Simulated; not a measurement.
# HSiGaCa, PBE: a self-consistent calculation at fixed positions

Program: an electronic-structure code (development build), plane waves with its own PAW datasets. The cell is strained, with displaced atoms. It was generated, and needn't be a real material.

## Input

Lengths are in Å, energies in eV and positions fractional. Keys for the starting density, mixing and convergence are left out.

```yaml
crystal:
  lattice:
    - [4.116892, 0.015922, 0.001694]
    - [-2.044657, 3.565182, 0.005784]
    - [0.001972, 0.008914, 4.84143]
  atoms:
    - { symbol: H, position: [0.645668, 0.316211, 0.960265] }
    - { symbol: Si, position: [0.39033, 0.689705, 0.439444] }
    - { symbol: Ga, position: [0.656097, 0.359492, 0.587954] }
    - { symbol: Ca, position: [0.029175, 0.978152, 0.976929] }
kpoints:
  mp_grid: { grid: [5, 5, 4], shift: [0.0, 0.0, 0.5] }
magnetization:
  spin_polarized: false
scf:
  occupations: { method: gaussian, width: 0.2694 }
  lower_state_search: "off"
hamiltonian:
  pseudopotentials: { kind: paw }
  xc: pbe
basis:
  ecutwfc: 420
```

## Result

- Free energy: -6252.5019 eV per cell, -1563.1255 eV per atom (its zero depends on the PAW datasets)
- Energy extrapolated to zero smearing: -6252.4959 eV per cell
- Valence electrons: 28
- k-points at the start of the run: 50
- Spin: not polarised

Electrons near each atom are the smooth valence density's integral over a sphere (radii in Å: H 0.66, Si 1.40, Ga 1.40, Ca 1.40). The spheres may overlap, only waves up to 11 Å⁻¹ are summed, and the values aren't ionic charges.

| Atom | Electrons |
|---|---|
| H 1 | 0.66 |
| Si 2 | 3.35 |
| Ga 3 | 12.29 |
| Ca 4 | 8.44 |

Long-wave Fourier components of the smooth valence density, as its integral over the cell times exp(-iG·r), in electrons:

| h k l | d, Å | Re | Im |
|---|---|---|---|
| 0 0 1 | 4.841 | -3.39 | 6.19 |
| 1 0 0 | 3.579 | -1.07 | 6.63 |
| 0 1 0 | 3.573 | -0.96 | -5.91 |
| 1 -1 0 | 3.555 | 2.26 | -10.6 |
| 1 0 1 | 2.882 | 5.62 | -7.81 |
| 0 1 1 | 2.880 | 14.1 | 3.04 |
| 1 0 -1 | 2.875 | 13.8 | -4.52 |
| 0 1 -1 | 2.870 | 6.13 | 7.24 |
| 1 -1 -1 | 2.867 | 1.95 | 4.67 |
| 1 -1 1 | 2.864 | 12.4 | 3.56 |
| 0 0 2 | 2.421 | 8.81 | -5.29 |
| 1 1 0 | 2.069 | 11.3 | -0.79 |
| 2 -1 0 | 2.058 | 10.5 | 0.33 |
| 1 -2 0 | 2.055 | 10.3 | 1.01 |

This state isn't known to be the ground state.
